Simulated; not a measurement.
# H3CaNi, r2SCAN with spin-orbit coupling: a self-consistent calculation at fixed positions

Program: an electronic-structure code (development build), plane waves with its own PAW datasets. The cell is strained, with displaced atoms. It was generated, and needn't be a real material.

## Input

Lengths are in Å, energies in eV and positions fractional. Keys for the starting density, mixing and convergence are left out.

```yaml
crystal:
  lattice:
    - [3.568296, -0.074222, -0.046017]
    - [-0.074222, 3.539362, 0.015266]
    - [-0.046017, 0.015266, 3.560908]
  atoms:
    - { symbol: H, position: [0.517591, 0.990117, 0.966018] }
    - { symbol: H, position: [0.979415, 0.52179, 0.973073] }
    - { symbol: H, position: [0.986493, 0.016187, 0.475535] }
    - { symbol: Ca, position: [0.508051, 0.498983, 0.531135] }
    - { symbol: Ni, position: [0.990475, 0.012411, 0.976653], spin: 2, spin_axis: [0.9997, -0.02079, -0.01289] }
kpoints:
  mp_grid: { grid: [5, 5, 5], shift: [0.0, 0.0, 0.0] }
magnetization:
  noncollinear: true
  spin_orbit: true
scf:
  occupations: { method: fermi_dirac }
hamiltonian:
  pseudopotentials: { kind: paw_fr }
  xc: r2scan
basis:
  ecutwfc: 500
```

## Result

- Free energy: -7715.0180 eV per cell, -1543.0036 eV per atom (its zero depends on the PAW datasets)
- Energy extrapolated to zero smearing: -7714.9909 eV per cell
- Valence electrons: 31
- k-points at the start of the run: 125
- Spin: spinor wavefunctions
- Total spin moment of the cell: about (0.2, 0.0, 0.0) μB

Electrons near each atom are the smooth valence density's integral over a sphere (radii in Å: H 0.66, Ca 1.40, Ni 1.38). The spheres may overlap, only waves up to 11 Å⁻¹ are summed, and the values aren't ionic charges. The spin moments are the program's own, under a smooth weight round each atom that overlaps its neighbours', so an atom can show some of a neighbour's spin and they needn't add up to the total.

| Atom | Electrons | Spin moment (x, y, z), μB |
|---|---|---|
| H 1 | 0.69 | 0.04, 0.00, 0.00 |
| H 2 | 0.69 | 0.04, 0.00, 0.00 |
| H 3 | 0.68 | 0.04, 0.00, 0.00 |
| Ca 4 | 8.53 | 0.01, 0.00, 0.00 |
| Ni 5 | 17.93 | 0.18, 0.00, 0.00 |

Long-wave Fourier components of the smooth valence density, as its integral over the cell times exp(-iG·r), in electrons:

| h k l | d, Å | Re | Im |
|---|---|---|---|
| 1 0 0 | 3.565 | 9.07 | 1.48 |
| 0 0 1 | 3.560 | 9.03 | 3.61 |
| 0 1 0 | 3.537 | 9.04 | -1.11 |
| 1 -1 0 | 2.565 | 16.7 | 1.52 |
| 1 0 -1 | 2.552 | 16.7 | -0.16 |
| 0 1 1 | 2.519 | 16.4 | 0.08 |
| 0 1 -1 | 2.499 | 16.1 | -1.56 |
| 1 0 1 | 2.487 | 16.0 | 1.37 |
| 1 1 0 | 2.460 | 16.3 | -0.39 |
| 1 -1 -1 | 2.105 | 5.65 | -0.50 |
| 1 -1 1 | 2.058 | 5.30 | 3.57 |
| 1 1 -1 | 2.036 | 5.47 | -2.00 |
| 1 1 1 | 2.013 | 5.55 | 2.01 |
| 2 0 0 | 1.782 | 13.4 | 0.91 |

This state isn't known to be the ground state.
